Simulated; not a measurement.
# Bi2Pb2I2S3, PBEsol: a self-consistent calculation at fixed positions

Program: an electronic-structure code (development build), plane waves with its own PAW datasets. The cell is a known structure type with other elements put in, then strained and with its atoms displaced. It was generated, and needn't be a real material.

## Input

Lengths are in Å, energies in eV and positions fractional. Keys for the starting density, mixing and convergence are left out.

```yaml
crystal:
  lattice:
    - [2.072627, 3.630295, 0.029142]
    - [-2.181855, 3.693358, -0.039973]
    - [0.275024, -0.024884, 16.752548]
  atoms:
    - { symbol: Bi, position: [0.966217, 0.956701, 0.192044] }
    - { symbol: Bi, position: [0.015238, 0.980031, 0.794999] }
    - { symbol: Pb, position: [0.382493, 0.205134, 0.595861] }
    - { symbol: Pb, position: [0.636895, 0.652637, 0.398138] }
    - { symbol: I, position: [0.330183, 0.337495, 0.904356] }
    - { symbol: I, position: [0.653648, 0.659637, 0.082513] }
    - { symbol: S, position: [0.364759, 0.325352, 0.295415] }
    - { symbol: S, position: [0.619406, 0.757195, 0.697022] }
    - { symbol: S, position: [0.996905, 0.043496, 0.49433] }
kpoints:
  mp_grid: { grid: [5, 5, 1], shift: [0.5, 0.0, 0.0] }
magnetization:
  spin_polarized: false
scf:
  occupations: { method: methfessel_paxton, width: 0.017 }
  lower_state_search: "off"
hamiltonian:
  pseudopotentials: { kind: paw }
  xc: pbesol
basis:
  ecutwfc: 420
```

## Result

- Free energy: -65514.5816 eV per cell, -7279.3980 eV per atom (its zero depends on the PAW datasets)
- Energy extrapolated to zero smearing: -65514.5814 eV per cell
- Valence electrons: 110
- k-points at the start of the run: 13
- Spin: not polarised

Electrons near each atom are the smooth valence density's integral over a sphere (radii in Å: Bi 1.40, Pb 1.40, I 1.40, S 1.32). The spheres may overlap, only waves up to 11 Å⁻¹ are summed, and the values aren't ionic charges.

| Atom | Electrons |
|---|---|
| Bi 1 | 12.70 |
| Bi 2 | 12.73 |
| Pb 3 | 12.04 |
| Pb 4 | 11.90 |
| I 5 | 15.09 |
| I 6 | 15.09 |
| S 7 | 5.18 |
| S 8 | 5.32 |
| S 9 | 5.25 |

Long-wave Fourier components of the smooth valence density, as its integral over the cell times exp(-iG·r), in electrons:

| h k l | d, Å | Re | Im |
|---|---|---|---|
| 0 0 1 | 16.746 | 5.89 | 0.83 |
| 0 0 2 | 8.373 | -3.12 | -0.34 |
| 0 0 3 | 5.582 | -13.4 | -2.36 |
| 0 0 4 | 4.186 | -18.8 | -2.04 |
| 0 1 0 | 3.725 | 5.32 | 1.70 |
| 1 1 0 | 3.661 | -2.75 | 0.02 |
| 0 1 -1 | 3.659 | -20.3 | -2.66 |
| 1 0 0 | 3.630 | -7.38 | 1.01 |
| 0 1 1 | 3.613 | 9.18 | 9.45 |
| 1 1 -1 | 3.578 | 12.2 | 8.24 |
| 1 1 1 | 3.575 | -7.08 | 0.45 |
| 1 0 1 | 3.567 | 19.2 | -0.28 |
| 1 0 -1 | 3.528 | -12.3 | -0.11 |
| 0 1 -2 | 3.441 | -22.8 | 5.43 |

This state isn't known to be the ground state.
